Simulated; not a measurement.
# Ba4Si4Zn4, r2SCAN: a self-consistent calculation at fixed positions

Program: an electronic-structure code (development build), plane waves with its own PAW datasets. The cell is a slab in vacuum. It was generated, and needn't be a real material.

## Input

Lengths are in Å, energies in eV and positions fractional. Keys for the starting density, mixing and convergence are left out.

```yaml
crystal:
  lattice:
    - [4.415742, 0.0, 0.0]
    - [2.209865, 10.207825, 0.0]
    - [0.0, 0.0, 22.51853241]
  atoms:
    - { symbol: Ba, position: [0.307444, 0.079944, 0.45683123] }
    - { symbol: Ba, position: [0.730862, 0.2362, 0.62253313] }
    - { symbol: Ba, position: [0.095094, 0.531773, 0.37746687] }
    - { symbol: Ba, position: [0.479688, 0.643978, 0.52147082] }
    - { symbol: Si, position: [0.419534, 0.813478, 0.40569463] }
    - { symbol: Si, position: [0.907736, 0.953414, 0.55575449] }
    - { symbol: Si, position: [0.815198, 0.247898, 0.37859854] }
    - { symbol: Si, position: [0.222147, 0.411114, 0.52887791] }
    - { symbol: Zn, position: [0.705727, 0.315818, 0.46891109] }
    - { symbol: Zn, position: [0.077094, 0.471322, 0.61922243] }
    - { symbol: Zn, position: [0.927578, 0.826336, 0.44732289] }
    - { symbol: Zn, position: [0.358066, 0.964209, 0.61307203] }
kpoints:
  mp_grid: { grid: [4, 2, 1], shift: [0.0, 0.0, 0.0] }
magnetization:
  spin_polarized: false
scf:
  occupations: { method: fermi_dirac, width: 0.011 }
  lower_state_search: "off"
hamiltonian:
  pseudopotentials: { kind: paw }
  xc: r2scan
efield:
  axis: 3
  dipole_correction: true
  amplitude: -0.264
basis:
  ecutwfc: 500
```

## Result

- Free energy: -39713.9571 eV per cell, -3309.4964 eV per atom (its zero depends on the PAW datasets)
- Energy extrapolated to zero smearing: -39713.9551 eV per cell
- Valence electrons: 104
- k-points at the start of the run: 6
- Spin: not polarised

Electrons near each atom are the smooth valence density's integral over a sphere (radii in Å: Ba 1.40, Si 1.40, Zn 1.40). The spheres may overlap, only waves up to 11 Å⁻¹ are summed, and the values aren't ionic charges.

| Atom | Electrons |
|---|---|
| Ba 1 | 7.44 |
| Ba 2 | 7.36 |
| Ba 3 | 7.33 |
| Ba 4 | 7.42 |
| Si 5 | 3.24 |
| Si 6 | 3.11 |
| Si 7 | 3.12 |
| Si 8 | 3.37 |
| Zn 9 | 11.43 |
| Zn 10 | 11.26 |
| Zn 11 | 11.37 |
| Zn 12 | 11.10 |

Long-wave Fourier components of the smooth valence density, as its integral over the cell times exp(-iG·r), in electrons:

| h k l | d, Å | Re | Im |
|---|---|---|---|
| 0 0 1 | 22.518 | -87.5 | 5.64 |
| 0 0 2 | 11.259 | 47.6 | -5.87 |
| 0 1 0 | 10.208 | -3.01 | -5.32 |
| 0 1 1 | 9.297 | 6.72 | 5.26 |
| 0 1 -1 | 9.297 | -3.98 | 1.22 |
| 0 1 2 | 7.562 | -5.22 | -0.53 |
| 0 1 -2 | 7.562 | 9.14 | 2.85 |
| 0 0 3 | 7.506 | -6.34 | -1.29 |
| 0 1 3 | 6.047 | 0.73 | -5.63 |
| 0 1 -3 | 6.047 | -8.06 | -2.49 |
| 0 0 4 | 5.630 | -17.6 | 13.4 |
| 0 2 0 | 5.104 | 6.51 | 14.9 |
| 0 2 1 | 4.978 | -5.59 | -2.45 |
| 0 2 -1 | 4.978 | -0.28 | -23.5 |

This state isn't known to be the ground state.
